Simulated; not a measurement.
# Ti4O6, r2SCAN: a self-consistent calculation at fixed positions

Program: an electronic-structure code (development build), plane waves with its own PAW datasets. The cell is strained, with displaced atoms. It was generated, and needn't be a real material.

## Input

Lengths are in Å, energies in eV and positions fractional. Keys for the starting density, mixing and convergence are left out.

```yaml
crystal:
  lattice:
    - [5.48406208, -0.02159351, 0.01759437]
    - [2.98239512, 4.58427865, -0.01406398]
    - [3.00785371, 1.5913875, 4.3045791]
  atoms:
    - { symbol: Ti, position: [0.09084977, 0.10713068, 0.09976395], spin: 1.0 }
    - { symbol: Ti, position: [0.39814655, 0.40290251, 0.3937255], spin: 1.0 }
    - { symbol: Ti, position: [0.91335262, 0.89914609, 0.89737633], spin: 1.0 }
    - { symbol: Ti, position: [0.60003389, 0.61452223, 0.59092267], spin: 1.0 }
    - { symbol: O, position: [0.70411591, 0.79388431, 0.26290842] }
    - { symbol: O, position: [0.24442888, 0.71239269, 0.79732005] }
    - { symbol: O, position: [0.79992562, 0.25311477, 0.69899221] }
    - { symbol: O, position: [0.30465273, 0.20759068, 0.74298255] }
    - { symbol: O, position: [0.73471102, 0.31767135, 0.19727347] }
    - { symbol: O, position: [0.19283638, 0.76563491, 0.30081293] }
kpoints:
  mp_grid: { grid: [4, 4, 4], shift: [0.5, 0.5, 0.0] }
magnetization:
  spin_polarized: true
scf:
  occupations: { method: fermi_dirac }
hamiltonian:
  pseudopotentials: { kind: paw }
  xc: r2scan
basis:
  ecutwfc: 500
```

## Result

- Free energy: -13417.3340 eV per cell, -1341.7334 eV per atom (its zero depends on the PAW datasets)
- Energy extrapolated to zero smearing: -13417.3184 eV per cell
- Valence electrons: 84
- k-points at the start of the run: 32
- Spin: collinear
- Total spin moment of the cell: about 0.0 μB

Electrons near each atom are the smooth valence density's integral over a sphere (radii in Å: Ti 1.40, O 0.95). The spheres may overlap, only waves up to 11 Å⁻¹ are summed, and the values aren't ionic charges. The spin moments are the program's own, from other spheres that don't overlap.

| Atom | Electrons | Spin moment, μB |
|---|---|---|
| Ti 1 | 15.01 | 0.04 |
| Ti 2 | 15.35 | -0.08 |
| Ti 3 | 15.29 | -0.04 |
| Ti 4 | 15.45 | 0.08 |
| O 5 | 6.45 | -0.01 |
| O 6 | 6.47 | 0.00 |
| O 7 | 6.22 | -0.01 |
| O 8 | 6.29 | 0.01 |
| O 9 | 6.40 | 0.01 |
| O 10 | 6.29 | 0.01 |

Long-wave Fourier components of the smooth valence density, as its integral over the cell times exp(-iG·r), in electrons:

| h k l | d, Å | Re | Im |
|---|---|---|---|
| 1 1 1 | 4.571 | 1.38 | 0.13 |
| 0 1 0 | 4.314 | -0.01 | 0.73 |
| 0 0 1 | 4.303 | -0.89 | -0.49 |
| 1 0 0 | 4.294 | 0.67 | -0.14 |
| 1 0 1 | 3.809 | 20.9 | 0.37 |
| 1 1 0 | 3.771 | 20.0 | -0.71 |
| 0 1 1 | 3.764 | 18.7 | -0.10 |
| 1 1 2 | 2.738 | -29.4 | -0.71 |
| 2 1 1 | 2.736 | -29.0 | 1.54 |
| 1 2 1 | 2.729 | -29.9 | 1.62 |
| 0 1 -1 | 2.627 | 17.0 | -2.13 |
| 1 -1 0 | 2.620 | 18.0 | -1.15 |
| 1 0 -1 | 2.603 | 17.3 | -1.03 |
| 2 1 2 | 2.358 | 1.05 | 1.31 |

This state isn't known to be the ground state.
